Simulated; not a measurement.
# BaCe2NiO5, a composed functional: a self-consistent calculation at fixed positions

Program: an electronic-structure code (development build), plane waves with its own PAW datasets. The cell is a known structure type with other elements put in, at an estimated volume. It was generated, and needn't be a real material.

## Input

Lengths are in Å, energies in eV and positions fractional. Keys for the starting density, mixing and convergence are left out.

```yaml
crystal:
  lattice:
    - [0.0, 5.991293, 0.0]
    - [3.881542, 0.0, 0.0]
    - [1.940771, 2.995647, -5.894413]
  atoms:
    - { symbol: Ba, position: [0.0, 0.0, 0.0] }
    - { symbol: Ce, position: [0.7025, 0.2025, 0.595] }
    - { symbol: Ce, position: [0.2975, 0.7975, 0.405] }
    - { symbol: Ni, position: [0.5, 0.5, 0.0] }
    - { symbol: O, position: [0.115, 0.354, 0.292] }
    - { symbol: O, position: [0.593, 0.354, 0.292] }
    - { symbol: O, position: [0.885, 0.646, 0.708] }
    - { symbol: O, position: [0.407, 0.646, 0.708] }
    - { symbol: O, position: [0.5, 0.0, 0.0] }
kpoints:
  mp_grid: { grid: [4, 5, 3], shift: [0.5, 0.0, 0.0] }
magnetization:
  spin_polarized: false
scf:
  occupations: { method: fermi_dirac }
  lower_state_search: "off"
hamiltonian:
  pseudopotentials: { kind: paw }
  xc: { exchange: { b88: 0.46, slater: 0.54 }, correlation: pbe }
basis:
  ecutwfc: 420
```

## Result

- Free energy: -27332.7227 eV per cell, -3036.9692 eV per atom (its zero depends on the PAW datasets)
- Energy extrapolated to zero smearing: -27332.5118 eV per cell
- Valence electrons: 82
- k-points at the start of the run: 30
- Spin: not polarised

Electrons near each atom are the smooth valence density's integral over a sphere (radii in Å: Ba 1.40, Ce 1.40, Ni 1.38, O 0.95). The spheres may overlap, only waves up to 11 Å⁻¹ are summed, and the values aren't ionic charges.

| Atom | Electrons |
|---|---|
| Ba 1 | 7.32 |
| Ce 2 | 9.39 |
| Ce 3 | 9.39 |
| Ni 4 | 17.86 |
| O 5 | 5.56 |
| O 6 | 5.56 |
| O 7 | 5.56 |
| O 8 | 5.56 |
| O 9 | 5.67 |

Long-wave Fourier components of the smooth valence density, as its integral over the cell times exp(-iG·r), in electrons:

| h k l | d, Å | Re | Im |
|---|---|---|---|
| 0 0 1 | 5.894 | 8.57 | 0.00 |
| 1 0 0 | 5.341 | -21.0 | 0.00 |
| 1 0 1 | 5.341 | -21.0 | 0.00 |
| 0 1 0 | 3.687 | -13.7 | 0.00 |
| 0 1 1 | 3.687 | -13.7 | 0.00 |
| 1 0 2 | 3.286 | -5.36 | 0.00 |
| 1 0 -1 | 3.286 | -5.36 | 0.00 |
| 1 1 1 | 3.258 | 4.04 | 0.00 |
| 1 -1 0 | 3.258 | 4.04 | 0.00 |
| 2 0 1 | 2.996 | 12.7 | 0.00 |
| 0 0 2 | 2.947 | 9.16 | 0.00 |
| 1 1 0 | 2.851 | 18.7 | 0.00 |
| 1 -1 1 | 2.851 | 18.7 | 0.00 |
| 1 -1 -1 | 2.851 | 18.7 | 0.00 |

This state isn't known to be the ground state.
